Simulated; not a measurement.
# V4Sr2, a composed functional: a self-consistent calculation at fixed positions

Program: an electronic-structure code (development build), plane waves with its own PAW datasets. The cell is a known structure type with other elements put in, at an estimated volume. It was generated, and needn't be a real material.

## Input

Lengths are in Å, energies in eV and positions fractional. Keys for the starting density, mixing and convergence are left out.

```yaml
crystal:
  lattice:
    - [0.0, 4.12930306, 4.12930306]
    - [4.12930306, 0.0, 4.12930306]
    - [4.12930306, 4.12930306, 0.0]
  atoms:
    - { symbol: V, position: [0.625, 0.625, 0.625] }
    - { symbol: V, position: [0.125, 0.625, 0.625] }
    - { symbol: V, position: [0.625, 0.625, 0.125] }
    - { symbol: V, position: [0.625, 0.125, 0.625] }
    - { symbol: Sr, position: [0.0, 0.0, 0.0] }
    - { symbol: Sr, position: [0.25, 0.25, 0.25] }
kpoints:
  mp_grid: { grid: [4, 4, 4], shift: [0.0, 0.0, 0.0] }
magnetization:
  spin_polarized: false
scf:
  occupations: { method: fermi_dirac }
  lower_state_search: "off"
hamiltonian:
  pseudopotentials: { kind: paw }
  xc: { exchange: { pbe: 0.49, rpw86: 0.51 }, correlation: lyp }
basis:
  ecutwfc: 420
```

## Result

- Free energy: -18817.2515 eV per cell, -3136.2086 eV per atom (its zero depends on the PAW datasets)
- Energy extrapolated to zero smearing: -18816.9591 eV per cell
- Valence electrons: 72
- k-points at the start of the run: 8
- Spin: not polarised

Electrons near each atom are the smooth valence density's integral over a sphere (radii in Å: V 1.40, Sr 1.40). The spheres may overlap, only waves up to 11 Å⁻¹ are summed, and the values aren't ionic charges.

| Atom | Electrons |
|---|---|
| V 1 | 11.92 |
| V 2 | 11.92 |
| V 3 | 11.92 |
| V 4 | 11.92 |
| Sr 5 | 8.15 |
| Sr 6 | 8.15 |

Long-wave Fourier components of the smooth valence density, as its integral over the cell times exp(-iG·r), in electrons:

| h k l | d, Å | Re | Im |
|---|---|---|---|
| 0 0 1 | 4.768 | -8.17 | 8.17 |
| 0 1 0 | 4.768 | -8.17 | 8.17 |
| 1 0 0 | 4.768 | -8.17 | 8.17 |
| 1 1 1 | 4.768 | -8.17 | -8.17 |
| 0 1 -1 | 2.920 | 9.04 | 0.00 |
| 1 0 -1 | 2.920 | 9.04 | 0.00 |
| 1 1 2 | 2.920 | 9.04 | 0.00 |
| 1 2 1 | 2.920 | 9.04 | 0.00 |
| 1 -1 0 | 2.920 | 9.04 | 0.00 |
| 2 1 1 | 2.920 | 9.04 | 0.00 |
| 0 1 2 | 2.490 | 13.7 | 13.7 |
| 0 2 1 | 2.490 | 13.7 | 13.7 |
| 1 0 2 | 2.490 | 13.7 | 13.7 |
| 1 1 -1 | 2.490 | 13.7 | -13.7 |

This state isn't known to be the ground state.
